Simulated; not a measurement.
# O4Na2Mn2, r2SCAN: a self-consistent calculation at fixed positions

Program: an electronic-structure code (development build), plane waves with its own PAW datasets. The cell is a slab in vacuum. It was generated, and needn't be a real material.

## Input

Lengths are in Å, energies in eV and positions fractional. Keys for the starting density, mixing and convergence are left out.

```yaml
crystal:
  lattice:
    - [2.851374, 0.0, 0.0]
    - [0.008549, -4.740928, 0.0]
    - [0.0, 0.0, 21.68755901]
  atoms:
    - { symbol: O, position: [0.266962, 0.766992, 0.40466012] }
    - { symbol: O, position: [0.675153, 0.241035, 0.60048355] }
    - { symbol: Na, position: [0.222765, 0.225796, 0.39192977] }
    - { symbol: Na, position: [0.766809, 0.729544, 0.60807023] }
    - { symbol: O, position: [0.277411, 0.797315, 0.52566691] }
    - { symbol: O, position: [0.756436, 0.24773, 0.48200736] }
    - { symbol: Mn, position: [0.257397, 0.228495, 0.5351966] }
    - { symbol: Mn, position: [0.755986, 0.747611, 0.46558996] }
kpoints:
  mp_grid: { grid: [6, 4, 1], shift: [0.0, 0.5, 0.0] }
magnetization:
  spin_polarized: false
scf:
  occupations: { method: gaussian, width: 0.0134 }
  lower_state_search: "off"
hamiltonian:
  pseudopotentials: { kind: paw }
  xc: r2scan
efield:
  axis: 3
  dipole_correction: true
basis:
  ecutwfc: 500
```

## Result

- Free energy: -13057.9973 eV per cell, -1632.2497 eV per atom (its zero depends on the PAW datasets)
- Energy extrapolated to zero smearing: -13057.9965 eV per cell
- Valence electrons: 72
- k-points at the start of the run: 12
- Spin: not polarised

Electrons near each atom are the smooth valence density's integral over a sphere (radii in Å: O 0.95, Na 1.40, Mn 1.40). The spheres may overlap, only waves up to 11 Å⁻¹ are summed, and the values aren't ionic charges.

| Atom | Electrons |
|---|---|
| O 1 | 5.66 |
| O 2 | 5.63 |
| Na 3 | 8.38 |
| Na 4 | 8.40 |
| O 5 | 5.73 |
| O 6 | 5.77 |
| Mn 7 | 15.53 |
| Mn 8 | 15.07 |

Long-wave Fourier components of the smooth valence density, as the integral over the cell of the density times exp(-iG·r), in electrons:

| h k l | d, Å | Re | Im |
|---|---|---|---|
| 0 0 1 | 21.688 | -64.5 | 0.52 |
| 0 0 2 | 10.844 | 45.3 | -0.81 |
| 0 0 3 | 7.229 | -21.9 | 0.77 |
| 0 0 4 | 5.422 | 2.92 | -0.51 |
| 0 1 0 | 4.741 | 4.26 | -0.05 |
| 0 1 1 | 4.632 | -2.94 | -0.83 |
| 0 1 -1 | 4.632 | -5.01 | 0.79 |
| 0 1 2 | 4.344 | -0.12 | 1.18 |
| 0 1 -2 | 4.344 | 6.52 | -0.85 |
| 0 0 5 | 4.338 | 6.08 | 0.26 |
| 0 1 3 | 3.965 | 5.12 | -0.51 |
| 0 1 -3 | 3.965 | -9.55 | 0.12 |
| 0 0 6 | 3.615 | -4.70 | -0.24 |
| 0 1 4 | 3.569 | -11.1 | -1.17 |

This state isn't known to be the ground state. Spin polarisation was switched off, and a magnetic state may lie much lower.
